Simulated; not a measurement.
# PdHf2, r2SCAN +U: a self-consistent calculation at fixed positions

Program: an electronic-structure code (development build), plane waves with its own PAW datasets. The cell is strained, with displaced atoms. It was generated, and needn't be a real material.

## Input

Lengths are in Å, energies in eV and positions fractional. Keys for the starting density, mixing and convergence are left out.

```yaml
crystal:
  lattice:
    - [0.034648, 3.385582, -0.002028]
    - [3.307871, 0.034648, -0.009116]
    - [1.686767, 1.713564, -5.668702]
  atoms:
    - { symbol: Pd, position: [0.019585, 0.967097, 0.97323] }
    - { symbol: Hf, position: [0.381752, 0.307925, 0.317714] }
    - { symbol: Hf, position: [0.684141, 0.758522, 0.679394] }
kpoints:
  mp_grid: { grid: [6, 6, 3], shift: [0.0, 0.0, 0.0] }
magnetization:
  spin_polarized: false
scf:
  occupations: { method: fermi_dirac, width: 0.1029 }
  lower_state_search: "off"
hamiltonian:
  pseudopotentials: { kind: paw }
  xc: r2scan
  hubbard:
    projectors: all-electron-ortho-atomic
    sites: [{ species: Hf, l: d, u_eff: 6.32 }]
basis:
  ecutwfc: 500
```

## Result

- Free energy: -38439.6925 eV per cell, -12813.2308 eV per atom (its zero depends on the PAW datasets)
- Energy extrapolated to zero smearing: -38439.6587 eV per cell
- Valence electrons: 70
- k-points at the start of the run: 56
- Spin: not polarised

Electrons near each atom are the smooth valence density's integral over a sphere (radii in Å: Pd 1.40, Hf 1.40). The spheres may overlap, only waves up to 11 Å⁻¹ are summed, and the values aren't ionic charges.

| Atom | Electrons |
|---|---|
| Pd 1 | 17.45 |
| Hf 2 | 23.80 |
| Hf 3 | 23.92 |

Eigenvalues of the Hubbard occupation matrices (for one spin):

- Hf 2 5d: 0.15 0.18 0.21 0.32 0.58
- Hf 3 5d: 0.15 0.18 0.22 0.39 0.52

Long-wave Fourier components of the smooth valence density, as its integral over the cell times exp(-iG·r), in electrons:

| h k l | d, Å | Re | Im |
|---|---|---|---|
| 0 0 1 | 5.663 | -3.59 | 2.49 |
| 1 0 1 | 3.244 | -5.09 | 4.07 |
| 1 0 0 | 3.242 | -8.33 | 2.84 |
| 0 1 1 | 3.179 | -17.9 | 10.5 |
| 0 1 0 | 3.170 | 6.59 | 3.71 |
| 0 0 2 | 2.832 | -10.9 | 3.34 |
| 1 0 2 | 2.522 | 39.5 | -3.58 |
| 1 0 -1 | 2.519 | 38.7 | -9.26 |
| 0 1 2 | 2.494 | 33.8 | 0.22 |
| 0 1 -1 | 2.481 | 37.9 | -5.90 |
| 1 1 1 | 2.390 | 33.9 | -8.50 |
| 1 -1 0 | 2.341 | 34.1 | -2.97 |
| 1 1 2 | 2.206 | 5.95 | 4.40 |
| 1 1 0 | 2.199 | -9.16 | 8.47 |

This state isn't known to be the ground state.
